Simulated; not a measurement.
# Se4SnCdPd2, r2SCAN: a self-consistent calculation at fixed positions

Program: an electronic-structure code (development build), plane waves with its own PAW datasets. The cell is a known structure type with other elements put in, at an estimated volume. It was generated, and needn't be a real material.

## Input

Lengths are in Å, energies in eV and positions fractional. Keys for the starting density, mixing and convergence are left out.

```yaml
crystal:
  lattice:
    - [0.0, 5.92837164, 0.0]
    - [5.92837164, 0.0, 0.0]
    - [2.96418633, 2.96418633, -5.79448352]
  atoms:
    - { symbol: Se, position: [0.39975, 0.39975, 0.7247] }
    - { symbol: Se, position: [0.60025, 0.12445, 0.2753] }
    - { symbol: Se, position: [0.87555, 0.87555, 0.7247] }
    - { symbol: Se, position: [0.12445, 0.60025, 0.2753] }
    - { symbol: Sn, position: [0.5, 0.5, 0.0] }
    - { symbol: Cd, position: [0.0, 0.0, 0.0] }
    - { symbol: Pd, position: [0.75, 0.25, 0.5] }
    - { symbol: Pd, position: [0.25, 0.75, 0.5] }
kpoints:
  mp_grid: { grid: [4, 4, 3], shift: [0.5, 0.5, 0.5] }
magnetization:
  spin_polarized: false
scf:
  occupations: { method: fermi_dirac, width: 0.0271 }
  lower_state_search: "off"
hamiltonian:
  pseudopotentials: { kind: paw }
  xc: r2scan
basis:
  ecutwfc: 500
```

## Result

- Free energy: -50193.1662 eV per cell, -6274.1458 eV per atom (its zero depends on the PAW datasets)
- Energy extrapolated to zero smearing: -50193.1606 eV per cell
- Valence electrons: 134
- k-points at the start of the run: 16
- Spin: not polarised

Electrons near each atom are the smooth valence density's integral over a sphere (radii in Å: Se 1.40, Sn 1.40, Cd 1.40, Pd 1.40). The spheres may overlap, only waves up to 11 Å⁻¹ are summed, and the values aren't ionic charges.

| Atom | Electrons |
|---|---|
| Se 1 | 15.16 |
| Se 2 | 15.16 |
| Se 3 | 15.16 |
| Se 4 | 15.16 |
| Sn 5 | 12.34 |
| Cd 6 | 18.67 |
| Pd 7 | 17.40 |
| Pd 8 | 17.40 |

Long-wave Fourier components of the smooth valence density, as its integral over the cell times exp(-iG·r), in electrons:

| h k l | d, Å | Re | Im |
|---|---|---|---|
| 0 0 1 | 5.795 | -11.4 | 0.00 |
| 0 1 0 | 5.278 | 3.21 | 0.00 |
| 1 0 0 | 5.278 | 3.21 | 0.00 |
| 0 1 1 | 5.278 | 3.22 | 0.00 |
| 1 0 1 | 5.278 | 3.22 | 0.00 |
| 1 -1 0 | 4.192 | -2.16 | 0.00 |
| 1 1 1 | 4.192 | -2.15 | 0.00 |
| 1 1 0 | 3.396 | 48.8 | 45.9 |
| 1 -1 1 | 3.396 | 48.8 | 45.9 |
| 1 -1 -1 | 3.396 | 48.8 | -45.9 |
| 1 1 2 | 3.396 | 48.8 | -45.9 |
| 0 1 -1 | 3.236 | 8.50 | 0.00 |
| 1 0 -1 | 3.236 | 8.50 | 0.00 |
| 0 1 2 | 3.236 | 8.50 | 0.00 |

This state isn't known to be the ground state.
